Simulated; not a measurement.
# Re4Pt4Mn4, PBE: a self-consistent calculation at fixed positions

Program: an electronic-structure code (development build), plane waves with its own PAW datasets. The cell is disordered. It was generated, and needn't be a real material.

## Input

Lengths are in Å, energies in eV and positions fractional. Keys for the starting density, mixing and convergence are left out.

```yaml
crystal:
  lattice:
    - [5.077928, 0.681897, 1.302587]
    - [-0.434237, 6.527127, -0.038299]
    - [-0.470056, -0.397898, 6.345175]
  atoms:
    - { symbol: Re, position: [0.326479, 0.576218, 0.202878] }
    - { symbol: Re, position: [0.716088, 0.825272, 0.06489] }
    - { symbol: Re, position: [0.257349, 0.961553, 0.400632] }
    - { symbol: Re, position: [0.07544, 0.221072, 0.135922] }
    - { symbol: Pt, position: [0.558481, 0.511078, 0.796345] }
    - { symbol: Pt, position: [0.643647, 0.709441, 0.460755] }
    - { symbol: Pt, position: [0.975974, 0.136624, 0.750838] }
    - { symbol: Pt, position: [0.988153, 0.433944, 0.505659] }
    - { symbol: Mn, position: [0.59097, 0.223886, 0.055429] }
    - { symbol: Mn, position: [0.059274, 0.5248, 0.883436] }
    - { symbol: Mn, position: [0.716178, 0.097912, 0.441542] }
    - { symbol: Mn, position: [0.272641, 0.870055, 0.914046] }
kpoints:
  mp_grid: { grid: [4, 3, 3], shift: [0.0, 0.0, 0.0] }
magnetization:
  spin_polarized: false
scf:
  occupations: { method: fermi_dirac }
  lower_state_search: "off"
hamiltonian:
  pseudopotentials: { kind: paw }
  xc: pbe
basis:
  ecutwfc: 420
```

## Result

- Free energy: -109150.3061 eV per cell, -9095.8588 eV per atom (its zero depends on the PAW datasets)
- Energy extrapolated to zero smearing: -109149.9569 eV per cell
- Valence electrons: 192
- k-points at the start of the run: 19
- Spin: not polarised

Electrons near each atom are the smooth valence density's integral over a sphere (radii in Å: Re 1.40, Pt 1.40, Mn 1.40). The spheres may overlap, only waves up to 11 Å⁻¹ are summed, and the values aren't ionic charges.

| Atom | Electrons |
|---|---|
| Re 1 | 13.56 |
| Re 2 | 13.38 |
| Re 3 | 13.42 |
| Re 4 | 13.61 |
| Pt 5 | 17.07 |
| Pt 6 | 17.10 |
| Pt 7 | 17.13 |
| Pt 8 | 17.16 |
| Mn 9 | 14.52 |
| Mn 10 | 14.60 |
| Mn 11 | 14.40 |
| Mn 12 | 14.39 |

Long-wave Fourier components of the smooth valence density, as its integral over the cell times exp(-iG·r), in electrons:

| h k l | d, Å | Re | Im |
|---|---|---|---|
| 0 1 0 | 6.510 | -5.56 | -3.37 |
| 0 0 1 | 6.269 | 8.90 | -0.35 |
| 1 0 0 | 5.198 | 5.10 | 6.24 |
| 0 1 -1 | 4.695 | -5.59 | 10.9 |
| 1 0 1 | 4.387 | -9.88 | -2.48 |
| 0 1 1 | 4.355 | -0.22 | -14.0 |
| 1 1 0 | 4.220 | 6.55 | -25.0 |
| 1 -1 0 | 3.921 | -7.39 | 27.1 |
| 1 0 -1 | 3.702 | -3.13 | -28.7 |
| 1 1 1 | 3.657 | 23.9 | 29.3 |
| 1 -1 1 | 3.620 | 9.02 | -5.58 |
| 1 1 -1 | 3.363 | -1.85 | 3.10 |
| 0 2 0 | 3.255 | 9.96 | -15.6 |
| 0 0 2 | 3.134 | 22.9 | 19.8 |

This state isn't known to be the ground state.
